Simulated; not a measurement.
# K4I4, r2SCAN: a self-consistent calculation at fixed positions

Program: an electronic-structure code (development build), plane waves with its own PAW datasets. The cell is strained, with displaced atoms. It was generated, and needn't be a real material.

## Input

Lengths are in Å, energies in eV and positions fractional. Keys for the starting density, mixing and convergence are left out.

```yaml
crystal:
  lattice:
    - [-3.463698, 3.533641, 6.982215]
    - [3.500453, -3.464582, 6.966063]
    - [3.493796, 3.510831, 0.026454]
  atoms:
    - { symbol: K, position: [0.002707, 0.00368, 0.984171] }
    - { symbol: K, position: [0.012846, 0.488025, 0.502413] }
    - { symbol: K, position: [0.515285, 0.001395, 0.492108] }
    - { symbol: K, position: [0.500216, 0.484781, 0.993842] }
    - { symbol: I, position: [0.276546, 0.234963, 0.980757] }
    - { symbol: I, position: [0.245774, 0.740637, 0.474083] }
    - { symbol: I, position: [0.75235, 0.248497, 0.493172] }
    - { symbol: I, position: [0.747766, 0.762058, 0.983064] }
kpoints:
  mp_grid: { grid: [3, 3, 4], shift: [0.5, 0.5, 0.5] }
magnetization:
  spin_polarized: false
scf:
  occupations: { method: fermi_dirac }
  lower_state_search: "off"
hamiltonian:
  pseudopotentials: { kind: paw }
  xc: r2scan
basis:
  ecutwfc: 500
```

## Result

- Free energy: -36295.5430 eV per cell, -4536.9429 eV per atom (its zero depends on the PAW datasets)
- Energy extrapolated to zero smearing: -36295.5430 eV per cell
- Valence electrons: 104
- k-points at the start of the run: 18
- Spin: not polarised

Electrons near each atom are the smooth valence density's integral over a sphere (radii in Å: K 1.40, I 1.40). The spheres may overlap, only waves up to 11 Å⁻¹ are summed, and the values aren't ionic charges.

| Atom | Electrons |
|---|---|
| K 1 | 7.83 |
| K 2 | 7.82 |
| K 3 | 7.84 |
| K 4 | 7.83 |
| I 5 | 15.17 |
| I 6 | 15.15 |
| I 7 | 15.16 |
| I 8 | 15.15 |

Long-wave Fourier components of the smooth valence density, as its integral over the cell times exp(-iG·r), in electrons:

| h k l | d, Å | Re | Im |
|---|---|---|---|
| 1 0 0 | 8.071 | -2.20 | 0.22 |
| 0 1 0 | 8.046 | 1.97 | -1.57 |
| 1 1 0 | 6.974 | 0.01 | 4.58 |
| 0 0 1 | 4.953 | -0.01 | 1.02 |
| 1 -1 0 | 4.936 | -0.43 | -0.51 |
| 1 0 1 | 4.240 | -4.22 | 0.29 |
| 0 1 1 | 4.222 | 4.56 | 0.34 |
| 0 1 -1 | 4.214 | 1.03 | -0.34 |
| 2 1 0 | 4.211 | 4.07 | -1.95 |
| 1 0 -1 | 4.202 | -1.55 | -0.62 |
| 1 2 0 | 4.201 | -3.74 | -0.46 |
| 1 1 1 | 4.059 | -25.1 | -4.03 |
| 2 0 0 | 4.035 | -24.8 | 1.04 |
| 0 2 0 | 4.023 | -25.0 | -0.45 |

This state isn't known to be the ground state.
